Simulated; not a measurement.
# Sr4Li4Sb4, PBE: a self-consistent calculation at fixed positions

Program: an electronic-structure code (development build), plane waves with its own PAW datasets. The cell is strained, with displaced atoms. It was generated, and needn't be a real material.

## Input

Lengths are in Å, energies in eV and positions fractional. Keys for the starting density, mixing and convergence are left out.

```yaml
crystal:
  lattice:
    - [8.242115, -0.035488, 0.17976]
    - [-0.021249, 4.905061, -0.038782]
    - [0.188947, -0.06808, 8.384901]
  atoms:
    - { symbol: Sr, position: [0.024605, 0.258695, 0.283592] }
    - { symbol: Sr, position: [0.495076, 0.706302, 0.773707] }
    - { symbol: Sr, position: [0.481437, 0.246226, 0.22659] }
    - { symbol: Sr, position: [0.002526, 0.718666, 0.671179] }
    - { symbol: Li, position: [0.36086, 0.752342, 0.404395] }
    - { symbol: Li, position: [0.133534, 0.200945, 0.902526] }
    - { symbol: Li, position: [0.828509, 0.769522, 0.093167] }
    - { symbol: Li, position: [0.663502, 0.236607, 0.590774] }
    - { symbol: Sb, position: [0.301833, 0.239504, 0.574811] }
    - { symbol: Sb, position: [0.21478, 0.753635, 0.093966] }
    - { symbol: Sb, position: [0.767958, 0.239282, 0.929869] }
    - { symbol: Sb, position: [0.731571, 0.698823, 0.426494] }
kpoints:
  mp_grid: { grid: [3, 4, 2], shift: [0.5, 0.0, 0.0] }
magnetization:
  spin_polarized: false
scf:
  occupations: { method: fermi_dirac }
  lower_state_search: "off"
hamiltonian:
  pseudopotentials: { kind: paw }
  xc: pbe
basis:
  ecutwfc: 420
```

## Result

- Free energy: -40944.2158 eV per cell, -3412.0180 eV per atom (its zero depends on the PAW datasets)
- Energy extrapolated to zero smearing: -40944.2142 eV per cell
- Valence electrons: 112
- k-points at the start of the run: 14
- Spin: not polarised

Electrons near each atom are the smooth valence density's integral over a sphere (radii in Å: Sr 1.40, Li 1.40, Sb 1.40). The spheres may overlap, only waves up to 11 Å⁻¹ are summed, and the values aren't ionic charges.

| Atom | Electrons |
|---|---|
| Sr 1 | 8.03 |
| Sr 2 | 8.01 |
| Sr 3 | 8.03 |
| Sr 4 | 8.01 |
| Li 5 | 2.69 |
| Li 6 | 2.57 |
| Li 7 | 2.61 |
| Li 8 | 2.67 |
| Sb 9 | 13.24 |
| Sb 10 | 13.20 |
| Sb 11 | 13.16 |
| Sb 12 | 13.23 |

Long-wave Fourier components of the smooth valence density, as the integral over the cell of the density times exp(-iG·r), in electrons:

| h k l | d, Å | Re | Im |
|---|---|---|---|
| 0 0 1 | 8.378 | -4.13 | -2.61 |
| 1 0 0 | 8.236 | -1.54 | -1.20 |
| 1 0 1 | 6.008 | 3.00 | -1.62 |
| 1 0 -1 | 5.747 | 8.88 | 3.17 |
| 0 1 0 | 4.904 | -4.23 | -0.86 |
| 0 1 -1 | 4.262 | 2.67 | -1.71 |
| 1 -1 0 | 4.229 | 1.25 | -6.90 |
| 0 1 1 | 4.204 | 6.37 | -2.05 |
| 1 1 0 | 4.199 | 0.28 | -0.71 |
| 0 0 2 | 4.189 | 6.89 | -4.44 |
| 2 0 0 | 4.118 | -19.2 | 1.56 |
| 1 -1 1 | 3.832 | -31.3 | 6.71 |
| 1 0 2 | 3.802 | -26.5 | 3.39 |
| 1 1 1 | 3.768 | 30.8 | 2.52 |

This state isn't known to be the ground state.
